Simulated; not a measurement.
# MnNbF6, PBE: a self-consistent calculation at fixed positions

Program: an electronic-structure code (development build), plane waves with its own PAW datasets. The cell is strained, with displaced atoms. It was generated, and needn't be a real material.

## Input

Lengths are in Å, energies in eV and positions fractional. Keys for the starting density, mixing and convergence are left out.

```yaml
crystal:
  lattice:
    - [5.447858, 0.011278, -0.094042]
    - [-2.714162, 4.831491, 0.046742]
    - [-0.090331, -3.225037, 4.830057]
  atoms:
    - { symbol: Mn, position: [0.492018, 0.025844, 0.533927], spin: 4.5, spin_axis: [-0.01555, -0.55523, 0.83155] }
    - { symbol: Nb, position: [0.037005, 0.99107, 0.967141], spin: -1, spin_axis: [-0.01555, -0.55523, 0.83155] }
    - { symbol: F, position: [0.313519, 0.415144, 0.271782] }
    - { symbol: F, position: [0.764337, 0.109622, 0.261955] }
    - { symbol: F, position: [0.208687, 0.992168, 0.303028] }
    - { symbol: F, position: [0.670898, 0.568815, 0.759687] }
    - { symbol: F, position: [0.235677, 0.89436, 0.766576] }
    - { symbol: F, position: [0.839137, 0.089125, 0.774911] }
kpoints:
  mp_grid: { grid: [4, 5, 4], shift: [0.0, 0.5, 0.5] }
magnetization:
  noncollinear: true
  spin_orbit: false
scf:
  occupations: { method: gaussian, width: 0.172 }
hamiltonian:
  pseudopotentials: { kind: paw }
  xc: pbe
basis:
  ecutwfc: 420
```

## Result

- Free energy: -13304.0172 eV per cell, -1663.0021 eV per atom (its zero depends on the PAW datasets)
- Energy extrapolated to zero smearing: -13304.0093 eV per cell
- Valence electrons: 70
- k-points at the start of the run: 40
- Spin: spinor wavefunctions
- Total spin moment of the cell: about (-0.1, -2.2, 3.3) μB

Electrons near each atom are the smooth valence density's integral over a sphere (radii in Å: Mn 1.40, Nb 1.40, F 0.96). The spheres may overlap, only waves up to 11 Å⁻¹ are summed, and the values aren't ionic charges. The spin moments are the program's own, under a smooth weight round each atom that overlaps its neighbours', so an atom can show some of a neighbour's spin and they needn't add up to the total.

| Atom | Electrons | Spin moment (x, y, z), μB |
|---|---|---|
| Mn 1 | 14.12 | -0.07, -2.33, 3.49 |
| Nb 2 | 12.67 | 0.01, 0.30, -0.45 |
| F 3 | 6.77 | 0.00, 0.02, -0.03 |
| F 4 | 6.67 | 0.00, -0.05, 0.08 |
| F 5 | 6.76 | 0.00, -0.15, 0.22 |
| F 6 | 6.77 | 0.00, 0.00, 0.00 |
| F 7 | 6.91 | 0.00, -0.05, 0.07 |
| F 8 | 6.76 | 0.00, -0.03, 0.05 |

Long-wave Fourier components of the smooth valence density, as the integral over the cell of the density times exp(-iG·r), in electrons:

| h k l | d, Å | Re | Im |
|---|---|---|---|
| 0 0 1 | 4.828 | -4.38 | 4.61 |
| 0 1 -1 | 4.588 | 6.27 | -0.18 |
| 1 -1 0 | 4.543 | 1.32 | -4.99 |
| 1 0 0 | 4.477 | -2.71 | -3.54 |
| 1 0 -1 | 4.030 | 28.7 | 1.06 |
| 0 1 0 | 4.022 | 30.1 | -5.18 |
| 1 -1 1 | 3.911 | 24.7 | -0.32 |
| 1 -1 -1 | 2.919 | 9.27 | 3.03 |
| 0 1 -2 | 2.899 | 7.23 | -0.99 |
| 1 0 1 | 2.839 | 7.98 | 1.62 |
| 1 1 -1 | 2.780 | 4.91 | -5.05 |
| 1 -2 1 | 2.770 | 7.58 | -0.37 |
| 2 -1 0 | 2.723 | -1.47 | -0.16 |
| 1 0 -2 | 2.507 | -6.59 | -8.83 |

This state isn't known to be the ground state.
